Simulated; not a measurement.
# O3LaV, r2SCAN: a self-consistent calculation at fixed positions

Program: an electronic-structure code (development build), plane waves with its own PAW datasets. The cell is strained, with displaced atoms. It was generated, and needn't be a real material.

## Input

Lengths are in Å, energies in eV and positions fractional. Keys for the starting density, mixing and convergence are left out.

```yaml
crystal:
  lattice:
    - [3.896595, 0.01131, 0.01394]
    - [0.01131, 3.910888, -0.004963]
    - [0.01394, -0.004963, 3.884198]
  atoms:
    - { symbol: O, position: [0.504328, 0.485343, 0.991504] }
    - { symbol: O, position: [0.006735, 0.515993, 0.508193] }
    - { symbol: O, position: [0.509771, 0.990931, 0.485235] }
    - { symbol: La, position: [0.998822, 0.006997, 0.994648] }
    - { symbol: V, position: [0.510655, 0.496018, 0.514168], spin: 2.0 }
kpoints:
  mp_grid: { grid: [5, 5, 5], shift: [0.0, 0.5, 0.0] }
magnetization:
  spin_polarized: true
scf:
  occupations: { method: gaussian, width: 0.0119 }
hamiltonian:
  pseudopotentials: { kind: paw }
  xc: r2scan
basis:
  ecutwfc: 500
```

## Result

- Free energy: -10895.7019 eV per cell, -2179.1404 eV per atom (its zero depends on the PAW datasets)
- Energy extrapolated to zero smearing: -10895.7019 eV per cell
- Valence electrons: 42
- k-points at the start of the run: 63
- Spin: collinear
- Total spin moment of the cell: about 2.0 μB

Electrons near each atom are the smooth valence density's integral over a sphere (radii in Å: O 0.95, La 1.40, V 1.40). The spheres may overlap, only waves up to 11 Å⁻¹ are summed, and the values aren't ionic charges. The spin moments are the program's own, from other spheres that don't overlap.

| Atom | Electrons | Spin moment, μB |
|---|---|---|
| O 1 | 5.80 | 0.00 |
| O 2 | 5.78 | 0.00 |
| O 3 | 5.78 | 0.03 |
| La 4 | 8.08 | 0.06 |
| V 5 | 13.42 | 1.34 |

Long-wave Fourier components of the smooth valence density, as the integral over the cell of the density times exp(-iG·r), in electrons:

| h k l | d, Å | Re | Im |
|---|---|---|---|
| 0 1 0 | 3.911 | -9.03 | -0.16 |
| 1 0 0 | 3.897 | -9.11 | 0.94 |
| 0 0 1 | 3.884 | -9.08 | 1.12 |
| 1 1 0 | 2.768 | 6.98 | 0.46 |
| 1 0 1 | 2.761 | 6.86 | -0.65 |
| 0 1 -1 | 2.759 | 6.86 | 0.41 |
| 0 1 1 | 2.752 | 6.93 | -2.47 |
| 1 -1 0 | 2.752 | 6.86 | -0.80 |
| 1 0 -1 | 2.741 | 6.83 | -0.27 |
| 1 1 1 | 2.258 | 6.25 | 0.91 |
| 1 -1 1 | 2.253 | 6.37 | 1.07 |
| 1 1 -1 | 2.251 | 6.23 | -1.10 |
| 1 -1 -1 | 2.238 | 6.05 | -0.92 |
| 0 2 0 | 1.955 | 15.5 | 0.46 |

This state isn't known to be the ground state.
